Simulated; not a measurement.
# Ta2F9SrBa3, r2SCAN: a self-consistent calculation at fixed positions

Program: an electronic-structure code (development build), plane waves with its own PAW datasets. The cell is disordered. It was generated, and needn't be a real material.

## Input

Lengths are in Å, energies in eV and positions fractional. Keys for the starting density, mixing and convergence are left out.

```yaml
crystal:
  lattice:
    - [6.051729, -0.564285, -0.17215]
    - [0.456105, 6.200944, 1.356701]
    - [-0.631569, -0.089784, 6.92138]
  atoms:
    - { symbol: Ta, position: [0.040509, 0.776846, 0.509827] }
    - { symbol: Ta, position: [0.513458, 0.873315, 0.419514] }
    - { symbol: F, position: [0.819847, 0.67025, 0.213518] }
    - { symbol: F, position: [0.547574, 0.523898, 0.364373] }
    - { symbol: F, position: [0.336172, 0.435159, 0.583796] }
    - { symbol: F, position: [0.340109, 0.804487, 0.749781] }
    - { symbol: F, position: [0.494978, 0.055771, 0.987894] }
    - { symbol: F, position: [0.931534, 0.579833, 0.973575] }
    - { symbol: Sr, position: [0.09787, 0.943466, 0.963721] }
    - { symbol: Ba, position: [0.339658, 0.446356, 0.011019] }
    - { symbol: F, position: [0.688715, 0.69179, 0.96041] }
    - { symbol: F, position: [0.772836, 0.869583, 0.698647] }
    - { symbol: F, position: [0.702282, 0.891187, 0.081459] }
    - { symbol: Ba, position: [0.755418, 0.358758, 0.713464] }
    - { symbol: Ba, position: [0.867656, 0.248365, 0.250564] }
kpoints:
  mp_grid: { grid: [3, 3, 3], shift: [0.5, 0.0, 0.0] }
magnetization:
  spin_polarized: false
scf:
  occupations: { method: fermi_dirac }
  lower_state_search: "off"
hamiltonian:
  pseudopotentials: { kind: paw }
  xc: r2scan
basis:
  ecutwfc: 500
```

## Result

- Free energy: -48614.6803 eV per cell, -3240.9787 eV per atom (its zero depends on the PAW datasets)
- Energy extrapolated to zero smearing: -48614.5134 eV per cell
- Valence electrons: 129
- k-points at the start of the run: 14
- Spin: not polarised

Electrons near each atom are the smooth valence density's integral over a sphere (radii in Å: Ta 1.40, F 0.96, Sr 1.40, Ba 1.40). The spheres may overlap, only waves up to 11 Å⁻¹ are summed, and the values aren't ionic charges.

| Atom | Electrons |
|---|---|
| Ta 1 | 10.87 |
| Ta 2 | 10.72 |
| F 3 | 6.75 |
| F 4 | 6.73 |
| F 5 | 6.67 |
| F 6 | 6.71 |
| F 7 | 6.75 |
| F 8 | 6.82 |
| Sr 9 | 8.07 |
| Ba 10 | 7.42 |
| F 11 | 6.86 |
| F 12 | 6.70 |
| F 13 | 6.82 |
| Ba 14 | 7.40 |
| Ba 15 | 7.47 |

Long-wave Fourier components of the smooth valence density, as its integral over the cell times exp(-iG·r), in electrons:

| h k l | d, Å | Re | Im |
|---|---|---|---|
| 0 0 1 | 6.775 | 7.84 | 1.02 |
| 0 1 0 | 6.244 | -0.78 | 32.1 |
| 1 0 0 | 6.038 | -7.35 | 18.3 |
| 0 1 1 | 5.105 | 1.05 | -0.57 |
| 1 0 -1 | 4.789 | -6.24 | 6.45 |
| 1 -1 0 | 4.346 | 6.18 | -2.65 |
| 1 1 0 | 4.335 | -8.91 | 3.49 |
| 1 0 1 | 4.271 | 13.4 | 9.13 |
| 0 1 -1 | 4.207 | 6.20 | -4.13 |
| 1 -1 -1 | 4.080 | 0.01 | -0.49 |
| 1 1 1 | 3.739 | -22.2 | 3.50 |
| 1 1 -1 | 3.570 | -12.1 | -8.84 |
| 0 0 2 | 3.387 | 18.0 | 1.15 |
| 1 -1 1 | 3.345 | 2.84 | -9.48 |

This state isn't known to be the ground state.
